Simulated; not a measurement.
# Ge2, RPBE: a self-consistent calculation at fixed positions

Program: an electronic-structure code (development build), plane waves with its own PAW datasets. The cell is a known structure type with other elements put in, then strained and with its atoms displaced. It was generated, and needn't be a real material.

## Input

Lengths are in Å, energies in eV and positions fractional. Keys for the starting density, mixing and convergence are left out.

```yaml
crystal:
  lattice:
    - [-0.141733, 2.803611, 2.853954]
    - [2.820173, -0.144485, 2.856706]
    - [2.718072, 2.704263, -0.042384]
  atoms:
    - { symbol: Ge, position: [0.059703, 0.959772, 0.016181] }
    - { symbol: Ge, position: [0.23341, 0.22047, 0.257166] }
kpoints:
  mp_grid: { grid: [5, 5, 6], shift: [0.0, 0.0, 0.0] }
magnetization:
  spin_polarized: false
scf:
  occupations: { method: tetrahedron }
  lower_state_search: "off"
hamiltonian:
  pseudopotentials: { kind: paw }
  xc: rpbe
basis:
  ecutwfc: 420
```

## Result

- Free energy: -8600.5076 eV per cell, -4300.2538 eV per atom (its zero depends on the PAW datasets)
- Valence electrons: 28
- k-points at the start of the run: 76
- Spin: not polarised

Electrons near each atom are the smooth valence density's integral over a sphere (radii in Å: Ge 1.40). The spheres may overlap, only waves up to 11 Å⁻¹ are summed, and the values aren't ionic charges.

| Atom | Electrons |
|---|---|
| Ge 1 | 13.17 |
| Ge 2 | 13.17 |

Long-wave Fourier components of the smooth valence density, as its integral over the cell times exp(-iG·r), in electrons:

| h k l | d, Å | Re | Im |
|---|---|---|---|
| 0 1 0 | 3.383 | 11.9 | -7.59 |
| 1 0 0 | 3.379 | 10.6 | -14.0 |
| 0 0 1 | 3.222 | 9.56 | -11.1 |
| 1 1 1 | 3.159 | 7.34 | 7.49 |
| 1 1 0 | 2.876 | 0.32 | -3.84 |
| 0 1 1 | 2.832 | -0.01 | 0.09 |
| 1 0 1 | 2.818 | -1.02 | -4.80 |
| 1 -1 0 | 2.090 | 13.7 | -5.06 |
| 1 0 -1 | 2.033 | 14.4 | -0.90 |
| 0 1 -1 | 2.030 | 14.1 | 4.24 |
| 1 2 1 | 2.003 | 13.8 | 3.23 |
| 2 1 1 | 1.996 | 12.8 | -1.61 |
| 1 1 2 | 1.917 | 13.4 | -0.85 |
| 1 -1 -1 | 1.756 | 5.84 | 3.22 |

This state isn't known to be the ground state.
